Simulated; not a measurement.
# Bi6CdS9, r2SCAN: a self-consistent calculation at fixed positions

Program: an electronic-structure code (development build), plane waves with its own PAW datasets. The cell is a known structure type with other elements put in, then strained and with its atoms displaced. It was generated, and needn't be a real material.

## Input

Lengths are in Å, energies in eV and positions fractional. Keys for the starting density, mixing and convergence are left out.

```yaml
crystal:
  lattice:
    - [0.01915, 4.082173, -0.002217]
    - [6.710722, -2.009681, 0.036025]
    - [2.574028, 0.020648, -15.22008]
  atoms:
    - { symbol: Bi, position: [0.774813, 0.499049, 0.87102] }
    - { symbol: Bi, position: [0.248217, 0.491078, 0.12413] }
    - { symbol: Bi, position: [0.356266, 0.690518, 0.561619] }
    - { symbol: Bi, position: [0.648943, 0.294895, 0.43266] }
    - { symbol: Bi, position: [0.009976, 0.087735, 0.683343] }
    - { symbol: Bi, position: [0.968745, 0.903654, 0.315967] }
    - { symbol: Cd, position: [0.01104, 0.007795, 0.999975] }
    - { symbol: S, position: [0.611175, 0.276862, 0.034387] }
    - { symbol: S, position: [0.35866, 0.731919, 0.964764] }
    - { symbol: S, position: [0.102806, 0.239485, 0.84874] }
    - { symbol: S, position: [0.897169, 0.776032, 0.151199] }
    - { symbol: S, position: [0.016242, 0.002152, 0.492208] }
    - { symbol: S, position: [0.687329, 0.411429, 0.612645] }
    - { symbol: S, position: [0.298645, 0.587802, 0.387929] }
    - { symbol: S, position: [0.42659, 0.798649, 0.731467] }
    - { symbol: S, position: [0.587378, 0.183843, 0.27731] }
kpoints:
  mp_grid: { grid: [5, 3, 2], shift: [0.5, 0.5, 0.5] }
magnetization:
  spin_polarized: false
scf:
  occupations: { method: fermi_dirac, width: 0.0694 }
  lower_state_search: "off"
hamiltonian:
  pseudopotentials: { kind: paw }
  xc: r2scan
basis:
  ecutwfc: 500
```

## Result

- Free energy: -90892.2864 eV per cell, -5680.7679 eV per atom (its zero depends on the PAW datasets)
- Energy extrapolated to zero smearing: -90892.2265 eV per cell
- Valence electrons: 164
- k-points at the start of the run: 15
- Spin: not polarised

Electrons near each atom are the smooth valence density's integral over a sphere (radii in Å: Bi 1.40, Cd 1.40, S 1.32). The spheres may overlap, only waves up to 11 Å⁻¹ are summed, and the values aren't ionic charges.

| Atom | Electrons |
|---|---|
| Bi 1 | 12.59 |
| Bi 2 | 12.55 |
| Bi 3 | 12.64 |
| Bi 4 | 12.67 |
| Bi 5 | 12.60 |
| Bi 6 | 12.62 |
| Cd 7 | 18.59 |
| S 8 | 5.26 |
| S 9 | 5.22 |
| S 10 | 5.30 |
| S 11 | 5.25 |
| S 12 | 5.26 |
| S 13 | 5.24 |
| S 14 | 5.25 |
| S 15 | 5.20 |
| S 16 | 5.27 |

Long-wave Fourier components of the smooth valence density, as its integral over the cell times exp(-iG·r), in electrons:

| h k l | d, Å | Re | Im |
|---|---|---|---|
| 0 0 1 | 15.233 | 3.29 | -0.38 |
| 0 0 2 | 7.617 | 21.5 | 1.67 |
| 0 1 0 | 6.632 | 5.54 | -1.32 |
| 0 1 1 | 6.476 | 2.41 | -2.47 |
| 0 1 -1 | 5.750 | -2.83 | 0.21 |
| 0 1 2 | 5.457 | 6.42 | -0.59 |
| 0 0 3 | 5.078 | 16.7 | -2.01 |
| 0 1 -2 | 4.644 | -9.34 | -1.79 |
| 0 1 3 | 4.388 | 27.7 | -1.59 |
| 1 0 0 | 3.911 | 19.9 | -0.38 |
| 1 -1 0 | 3.892 | 18.2 | 1.04 |
| 1 0 1 | 3.834 | 15.5 | -1.33 |
| 1 -1 -1 | 3.813 | 20.2 | 0.05 |
| 0 0 4 | 3.808 | -5.07 | -1.06 |

This state isn't known to be the ground state.
